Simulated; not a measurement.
# Na2Sb2O6, PBE: a self-consistent calculation at fixed positions

Program: an electronic-structure code (development build), plane waves with its own PAW datasets. The cell is strained, with displaced atoms. It was generated, and needn't be a real material.

## Input

Lengths are in Å, energies in eV and positions fractional. Keys for the starting density, mixing and convergence are left out.

```yaml
crystal:
  lattice:
    - [2.670203, 4.624866, 0.007615]
    - [-2.659743, 4.618827, -0.009863]
    - [0.014023, -3.082528, 5.326056]
  atoms:
    - { symbol: Na, position: [0.679843, 0.655793, 0.928373] }
    - { symbol: Na, position: [0.291355, 0.37433, 0.031799] }
    - { symbol: Sb, position: [0.808703, 0.770478, 0.441652] }
    - { symbol: Sb, position: [0.155133, 0.170508, 0.466062] }
    - { symbol: O, position: [0.79888, 0.987199, 0.316662] }
    - { symbol: O, position: [0.426991, 0.841462, 0.300894] }
    - { symbol: O, position: [0.065977, 0.429608, 0.296329] }
    - { symbol: O, position: [0.144501, 0.029003, 0.724828] }
    - { symbol: O, position: [0.556213, 0.223685, 0.735111] }
    - { symbol: O, position: [0.982536, 0.564862, 0.731401] }
kpoints:
  mp_grid: { grid: [4, 4, 4], shift: [0.5, 0.5, 0.5] }
magnetization:
  spin_polarized: false
scf:
  occupations: { method: cold, width: 0.1311 }
  lower_state_search: "off"
hamiltonian:
  pseudopotentials: { kind: paw }
  xc: pbe
basis:
  ecutwfc: 420
```

## Result

- Free energy: -19338.4630 eV per cell, -1933.8463 eV per atom (its zero depends on the PAW datasets)
- Energy extrapolated to zero smearing: -19338.4630 eV per cell
- Valence electrons: 84
- k-points at the start of the run: 32
- Spin: not polarised

Electrons near each atom are the smooth valence density's integral over a sphere (radii in Å: Na 1.40, Sb 1.40, O 0.95). The spheres may overlap, only waves up to 11 Å⁻¹ are summed, and the values aren't ionic charges.

| Atom | Electrons |
|---|---|
| Na 1 | 8.47 |
| Na 2 | 8.59 |
| Sb 3 | 15.39 |
| Sb 4 | 14.04 |
| O 5 | 6.04 |
| O 6 | 6.02 |
| O 7 | 5.98 |
| O 8 | 5.61 |
| O 9 | 5.59 |
| O 10 | 5.68 |

Long-wave Fourier components of the smooth valence density, as the integral over the cell of the density times exp(-iG·r), in electrons:

| h k l | d, Å | Re | Im |
|---|---|---|---|
| 0 0 1 | 5.325 | -15.7 | -3.60 |
| 1 0 0 | 4.446 | 10.3 | -0.51 |
| 1 1 -1 | 4.440 | 6.67 | -1.77 |
| 0 1 0 | 4.425 | 1.98 | 0.59 |
| 0 1 -1 | 4.005 | -21.5 | 3.21 |
| 1 1 0 | 4.000 | -27.7 | -2.38 |
| 1 0 -1 | 3.991 | -14.6 | -0.19 |
| 1 0 1 | 3.030 | -13.8 | -3.17 |
| 1 1 -2 | 3.023 | -16.2 | 6.67 |
| 0 1 1 | 3.011 | -11.0 | -4.28 |
| 2 1 -1 | 2.670 | 16.8 | -0.80 |
| 1 2 -1 | 2.665 | 13.5 | -1.60 |
| 1 -1 0 | 2.665 | 19.9 | 1.91 |
| 0 0 2 | 2.663 | 1.27 | 15.9 |

This state isn't known to be the ground state.
